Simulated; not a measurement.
# Sb2Cd2Br2S4, r2SCAN: a self-consistent calculation at fixed positions

Program: an electronic-structure code (development build), plane waves with its own PAW datasets. The cell is strained, with displaced atoms. It was generated, and needn't be a real material.

## Input

Lengths are in Å, energies in eV and positions fractional. Keys for the starting density, mixing and convergence are left out.

```yaml
crystal:
  lattice:
    - [0.033911, 4.000726, -0.002945]
    - [6.449864, -1.944558, 0.03733]
    - [0.133547, 0.008852, -9.56187]
  atoms:
    - { symbol: Sb, position: [0.291151, 0.558369, 0.304445] }
    - { symbol: Sb, position: [0.708358, 0.451341, 0.714734] }
    - { symbol: Cd, position: [0.075333, 0.027709, 0.010501] }
    - { symbol: Cd, position: [0.010324, 0.982731, 0.492812] }
    - { symbol: Br, position: [0.358002, 0.707011, 0.931029] }
    - { symbol: Br, position: [0.581433, 0.237652, 0.064283] }
    - { symbol: S, position: [0.375504, 0.69476, 0.560919] }
    - { symbol: S, position: [0.673567, 0.282537, 0.455293] }
    - { symbol: S, position: [0.917505, 0.793028, 0.297778] }
    - { symbol: S, position: [0.123495, 0.125603, 0.756659] }
kpoints:
  mp_grid: { grid: [5, 3, 2], shift: [0.5, 0.0, 0.5] }
magnetization:
  spin_polarized: false
scf:
  occupations: { method: fermi_dirac, width: 0.0278 }
  lower_state_search: "off"
hamiltonian:
  pseudopotentials: { kind: paw }
  xc: r2scan
basis:
  ecutwfc: 500
```

## Result

- Free energy: -38747.1693 eV per cell, -3874.7169 eV per atom (its zero depends on the PAW datasets)
- Energy extrapolated to zero smearing: -38747.1693 eV per cell
- Valence electrons: 108
- k-points at the start of the run: 15
- Spin: not polarised

Electrons near each atom are the smooth valence density's integral over a sphere (radii in Å: Sb 1.40, Cd 1.40, Br 1.40, S 1.32). The spheres may overlap, only waves up to 11 Å⁻¹ are summed, and the values aren't ionic charges.

| Atom | Electrons |
|---|---|
| Sb 1 | 12.90 |
| Sb 2 | 12.70 |
| Cd 3 | 18.90 |
| Cd 4 | 18.78 |
| Br 5 | 6.08 |
| Br 6 | 6.39 |
| S 7 | 5.27 |
| S 8 | 5.23 |
| S 9 | 5.55 |
| S 10 | 5.25 |

Long-wave Fourier components of the smooth valence density, as the integral over the cell of the density times exp(-iG·r), in electrons:

| h k l | d, Å | Re | Im |
|---|---|---|---|
| 0 0 1 | 9.562 | -7.92 | -0.62 |
| 0 1 0 | 6.466 | 12.3 | 0.41 |
| 0 1 1 | 5.377 | 15.4 | -8.23 |
| 0 1 -1 | 5.336 | -0.61 | -5.36 |
| 0 0 2 | 4.781 | 19.3 | 4.07 |
| 0 1 2 | 3.860 | 33.6 | -4.45 |
| 1 0 0 | 3.840 | 19.0 | -9.33 |
| 0 1 -2 | 3.829 | 48.7 | 0.25 |
| 1 -1 0 | 3.803 | 25.3 | -8.79 |
| 1 0 1 | 3.569 | -13.8 | -9.16 |
| 1 0 -1 | 3.559 | 8.76 | -4.78 |
| 1 -1 -1 | 3.535 | -12.6 | -3.17 |
| 1 -1 1 | 3.533 | 11.2 | -3.03 |
| 0 2 0 | 3.233 | 27.9 | -7.09 |

This state isn't known to be the ground state.
